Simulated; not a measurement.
# Ni3Zr3Ge3, a composed functional: a self-consistent calculation at fixed positions

Program: an electronic-structure code (development build), plane waves with its own PAW datasets. The cell is a known structure type with other elements put in, then strained and with its atoms displaced. It was generated, and needn't be a real material.

## Input

Lengths are in Å, energies in eV and positions fractional. Keys for the starting density, mixing and convergence are left out.

```yaml
crystal:
  lattice:
    - [3.357298, 5.846034, -0.098761]
    - [-3.344561, 5.83868, -0.215564]
    - [0.064165, -0.099692, 3.694322]
  atoms:
    - { symbol: Ni, position: [0.284145, 0.723564, 0.997182] }
    - { symbol: Ni, position: [0.761046, 0.991707, 0.011879] }
    - { symbol: Ni, position: [0.993359, 0.258934, 0.052375] }
    - { symbol: Zr, position: [0.548471, 0.417683, 0.515861] }
    - { symbol: Zr, position: [0.432501, 0.986581, 0.523556] }
    - { symbol: Zr, position: [0.985054, 0.568836, 0.473816] }
    - { symbol: Ge, position: [0.988899, 0.005773, 0.418853] }
    - { symbol: Ge, position: [0.369097, 0.299772, 0.005012] }
    - { symbol: Ge, position: [0.660768, 0.700875, 0.024617] }
kpoints:
  mp_grid: { grid: [3, 3, 5], shift: [0.0, 0.0, 0.5] }
magnetization:
  spin_polarized: false
scf:
  occupations: { method: gaussian, width: 0.1671 }
  lower_state_search: "off"
hamiltonian:
  pseudopotentials: { kind: paw }
  xc:
    exchange: { pbe: { weight: 1.0, kappa: 0.996, mu: 0.2581 } }
    correlation: pbe
basis:
  ecutwfc: 420
```

## Result

- Free energy: -43156.8557 eV per cell, -4795.2062 eV per atom (its zero depends on the PAW datasets)
- Energy extrapolated to zero smearing: -43156.8272 eV per cell
- Valence electrons: 132
- k-points at the start of the run: 23
- Spin: not polarised

Electrons near each atom are the smooth valence density's integral over a sphere (radii in Å: Ni 1.38, Zr 1.40, Ge 1.40). The spheres may overlap, only waves up to 11 Å⁻¹ are summed, and the values aren't ionic charges.

| Atom | Electrons |
|---|---|
| Ni 1 | 17.74 |
| Ni 2 | 17.99 |
| Ni 3 | 17.73 |
| Zr 4 | 10.17 |
| Zr 5 | 10.29 |
| Zr 6 | 10.11 |
| Ge 7 | 13.35 |
| Ge 8 | 13.59 |
| Ge 9 | 13.61 |

Long-wave Fourier components of the smooth valence density, as the integral over the cell of the density times exp(-iG·r), in electrons:

| h k l | d, Å | Re | Im |
|---|---|---|---|
| 1 1 0 | 5.836 | 6.76 | 1.52 |
| 1 0 0 | 5.819 | 3.02 | 3.16 |
| 0 1 0 | 5.801 | 10.2 | 0.31 |
| 0 0 1 | 3.689 | 34.1 | -12.4 |
| 2 1 0 | 3.370 | 3.73 | -22.3 |
| 1 2 0 | 3.359 | 7.77 | 14.7 |
| 1 -1 0 | 3.349 | 9.13 | 22.7 |
| 1 1 -1 | 3.197 | 2.83 | 3.23 |
| 0 1 -1 | 3.196 | 4.02 | 5.32 |
| 1 0 1 | 3.120 | -0.87 | -9.57 |
| 1 0 -1 | 3.111 | -7.24 | 12.2 |
| 1 1 1 | 3.045 | -4.34 | -2.04 |
| 0 1 1 | 3.035 | -2.21 | -2.29 |
| 2 2 0 | 2.918 | 2.06 | 5.25 |

This state isn't known to be the ground state. Spin polarisation was switched off, and a magnetic state may lie much lower.
